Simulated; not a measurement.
# TlAlF4, a composed functional: a self-consistent calculation at fixed positions

Program: an electronic-structure code (development build), plane waves with its own PAW datasets. The cell is strained, with displaced atoms. It was generated, and needn't be a real material.

## Input

Lengths are in Å, energies in eV and positions fractional. Keys for the starting density, mixing and convergence are left out.

```yaml
crystal:
  lattice:
    - [3.630276, 0.019134, -0.002604]
    - [0.019134, 3.637366, -0.002208]
    - [-0.004584, -0.003887, 6.364668]
  atoms:
    - { symbol: Tl, position: [0.026356, 0.988871, 0.008186] }
    - { symbol: Al, position: [0.472847, 0.481823, 0.50373] }
    - { symbol: F, position: [0.497108, 0.002414, 0.483039] }
    - { symbol: F, position: [0.030014, 0.502439, 0.488162] }
    - { symbol: F, position: [0.493494, 0.426529, 0.215289] }
    - { symbol: F, position: [0.495335, 0.494658, 0.800615] }
kpoints:
  mp_grid: { grid: [5, 5, 3], shift: [0.5, 0.0, 0.5] }
magnetization:
  spin_polarized: false
scf:
  occupations: { method: gaussian, width: 0.0122 }
  lower_state_search: "off"
hamiltonian:
  pseudopotentials: { kind: paw }
  xc: { exchange: r2scan, correlation: pbe }
basis:
  ecutwfc: 500
```

## Result

- Free energy: -15243.3083 eV per cell, -2540.5514 eV per atom (its zero depends on the PAW datasets)
- Energy extrapolated to zero smearing: -15243.3083 eV per cell
- Valence electrons: 44
- k-points at the start of the run: 38
- Spin: not polarised

Electrons near each atom are the smooth valence density's integral over a sphere (radii in Å: Tl 1.40, Al 1.40, F 0.96). The spheres may overlap, only waves up to 11 Å⁻¹ are summed, and the values aren't ionic charges.

| Atom | Electrons |
|---|---|
| Tl 1 | 11.11 |
| Al 2 | 4.70 |
| F 3 | 6.86 |
| F 4 | 6.89 |
| F 5 | 6.79 |
| F 6 | 6.76 |

Long-wave Fourier components of the smooth valence density, as its integral over the cell times exp(-iG·r), in electrons:

| h k l | d, Å | Re | Im |
|---|---|---|---|
| 0 0 1 | 6.365 | -0.66 | -1.92 |
| 0 1 0 | 3.637 | -3.93 | -2.40 |
| 1 0 0 | 3.630 | -4.74 | -3.17 |
| 0 0 2 | 3.182 | 9.17 | 2.26 |
| 0 1 -1 | 3.160 | 7.15 | 0.97 |
| 0 1 1 | 3.156 | 2.57 | -0.98 |
| 1 0 -1 | 3.155 | 4.93 | 0.04 |
| 1 0 1 | 3.151 | 4.48 | -0.01 |
| 1 1 0 | 2.583 | 5.42 | 3.36 |
| 1 -1 0 | 2.556 | 5.38 | -2.67 |
| 0 1 -2 | 2.397 | 13.6 | 3.67 |
| 1 1 -1 | 2.395 | 15.0 | -1.97 |
| 1 0 -2 | 2.395 | 13.3 | 0.04 |
| 0 1 2 | 2.394 | 12.2 | 1.17 |

This state isn't known to be the ground state.
